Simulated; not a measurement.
# PtGd3, PBEsol +U: a self-consistent calculation at fixed positions

Program: an electronic-structure code (development build), plane waves with its own PAW datasets. The cell is a known structure type with other elements put in, at an estimated volume. It was generated, and needn't be a real material.

## Input

Lengths are in Å, energies in eV and positions fractional. Keys for the starting density, mixing and convergence are left out.

```yaml
crystal:
  lattice:
    - [4.65885936, 0.0, 0.0]
    - [0.0, 4.65885936, 0.0]
    - [0.0, 0.0, 4.65885936]
  atoms:
    - { symbol: Pt, position: [0.0, 0.0, 0.0] }
    - { symbol: Gd, position: [0.0, 0.5, 0.5], spin: 7, spin_axis: [0.0, 0.0, 1.0] }
    - { symbol: Gd, position: [0.5, 0.0, 0.5], spin: -7, spin_axis: [0.0, 0.0, 1.0] }
    - { symbol: Gd, position: [0.5, 0.5, 0.0], spin: 7, spin_axis: [0.0, 0.0, 1.0] }
kpoints:
  mp_grid: { grid: [4, 4, 4], shift: [0.5, 0.5, 0.5] }
magnetization:
  noncollinear: true
  spin_orbit: false
scf:
  occupations: { method: fermi_dirac, width: 0.0173 }
hamiltonian:
  pseudopotentials: { kind: paw }
  xc: pbesol
  hubbard:
    projectors: all-electron-ortho-atomic
    sites: [{ species: Gd, l: f, u: 7.39, j: 0.85 }]
basis:
  ecutwfc: 420
```

## Result

- Free energy: -40068.7505 eV per cell, -10017.1876 eV per atom (its zero depends on the PAW datasets)
- Energy extrapolated to zero smearing: -40068.7484 eV per cell
- Valence electrons: 72
- k-points at the start of the run: 8
- Spin: spinor wavefunctions
- Total spin moment of the cell: about (0.0, 0.0, 23.5) μB

Electrons near each atom are the smooth valence density's integral over a sphere (radii in Å: Pt 1.40, Gd 1.40). The spheres may overlap, only waves up to 11 Å⁻¹ are summed, and the values aren't ionic charges. The spin moments are the program's own, under a smooth weight round each atom that overlaps its neighbours', so an atom can show some of a neighbour's spin and they needn't add up to the total.

| Atom | Electrons | Spin moment (x, y, z), μB |
|---|---|---|
| Pt 1 | 16.83 | 0.00, 0.00, 0.05 |
| Gd 2 | 15.82 | 0.00, 0.00, 7.00 |
| Gd 3 | 15.82 | 0.00, 0.00, 7.00 |
| Gd 4 | 15.82 | 0.00, 0.00, 7.00 |

Eigenvalues of the Hubbard occupation matrices (spin and orbital together):

- Gd 2 4f: 0.00 0.00 0.00 0.00 0.00 0.00 0.00 1.00 1.00 1.00 1.00 1.00 1.00 1.00
- Gd 3 4f: 0.00 0.00 0.00 0.00 0.00 0.00 0.00 1.00 1.00 1.00 1.00 1.00 1.00 1.00
- Gd 4 4f: 0.00 0.00 0.00 0.00 0.00 0.00 0.00 1.00 1.00 1.00 1.00 1.00 1.00 1.00

Long-wave Fourier components of the smooth valence density, as the integral over the cell of the density times exp(-iG·r), in electrons:

| h k l | d, Å | Re | Im |
|---|---|---|---|
| 0 0 1 | 4.659 | 0.64 | 0.00 |
| 0 1 0 | 4.659 | 0.64 | 0.00 |
| 1 0 0 | 4.659 | 0.64 | 0.00 |
| 0 1 1 | 3.294 | 0.68 | 0.00 |
| 0 1 -1 | 3.294 | 0.68 | 0.00 |
| 1 0 1 | 3.294 | 0.68 | 0.00 |
| 1 0 -1 | 3.294 | 0.68 | 0.00 |
| 1 1 0 | 3.294 | 0.68 | 0.00 |
| 1 -1 0 | 3.294 | 0.68 | 0.00 |
| 1 1 1 | 2.690 | 37.7 | 0.00 |
| 1 1 -1 | 2.690 | 37.7 | 0.00 |
| 1 -1 1 | 2.690 | 37.7 | 0.00 |
| 1 -1 -1 | 2.690 | 37.7 | 0.00 |
| 0 0 2 | 2.329 | 32.0 | 0.00 |

This state isn't known to be the ground state.
